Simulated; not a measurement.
# O2Cl2Ti2, a composed functional: a self-consistent calculation at fixed positions

Program: an electronic-structure code (development build), plane waves with its own PAW datasets. The cell is strained, with displaced atoms. It was generated, and needn't be a real material.

## Input

Lengths are in Å, energies in eV and positions fractional. Keys for the starting density, mixing and convergence are left out.

```yaml
crystal:
  lattice:
    - [3.810202, 0.074163, -0.020239]
    - [0.065838, 3.38249, -0.159511]
    - [-0.043006, -0.381811, 7.866394]
  atoms:
    - { symbol: O, position: [0.789528, 0.740652, 0.947434] }
    - { symbol: O, position: [0.234652, 0.251391, 0.054168] }
    - { symbol: Cl, position: [0.247146, 0.22439, 0.659422] }
    - { symbol: Cl, position: [0.752928, 0.736107, 0.32863] }
    - { symbol: Ti, position: [0.262436, 0.769002, 0.878678] }
    - { symbol: Ti, position: [0.726838, 0.25485, 0.116035] }
kpoints:
  mp_grid: { grid: [5, 5, 3], shift: [0.5, 0.5, 0.5] }
magnetization:
  spin_polarized: false
scf:
  occupations: { method: fermi_dirac }
  lower_state_search: "off"
hamiltonian:
  pseudopotentials: { kind: paw }
  xc: { exchange: { rpw86: 0.74, pbe: 0.26 }, correlation: lyp }
basis:
  ecutwfc: 420
```

## Result

- Free energy: -8370.3726 eV per cell, -1395.0621 eV per atom (its zero depends on the PAW datasets)
- Energy extrapolated to zero smearing: -8370.2720 eV per cell
- Valence electrons: 50
- k-points at the start of the run: 38
- Spin: not polarised

Electrons near each atom are the smooth valence density's integral over a sphere (radii in Å: O 0.95, Cl 1.28, Ti 1.40). The spheres may overlap, only waves up to 11 Å⁻¹ are summed, and the values aren't ionic charges.

| Atom | Electrons |
|---|---|
| O 1 | 5.79 |
| O 2 | 5.79 |
| Cl 3 | 6.27 |
| Cl 4 | 6.30 |
| Ti 5 | 11.35 |
| Ti 6 | 11.43 |

Long-wave Fourier components of the smooth valence density, as its integral over the cell times exp(-iG·r), in electrons:

| h k l | d, Å | Re | Im |
|---|---|---|---|
| 0 0 1 | 7.840 | 20.4 | -0.03 |
| 0 0 2 | 3.920 | 4.80 | -0.40 |
| 1 0 0 | 3.808 | 0.02 | -0.20 |
| 1 0 -1 | 3.436 | -14.6 | -0.28 |
| 1 0 1 | 3.414 | 14.8 | 0.87 |
| 0 1 0 | 3.369 | 0.64 | -0.03 |
| 0 1 -1 | 3.208 | 6.75 | -1.52 |
| 0 1 1 | 2.994 | -6.64 | 1.46 |
| 1 0 -2 | 2.742 | -1.99 | -0.83 |
| 1 0 2 | 2.720 | 3.87 | 0.84 |
| 0 1 -2 | 2.684 | 23.3 | -1.01 |
| 0 0 3 | 2.613 | 2.02 | 0.18 |
| 1 1 0 | 2.572 | -0.80 | -0.81 |
| 1 1 -1 | 2.503 | 3.03 | 0.08 |

This state isn't known to be the ground state.
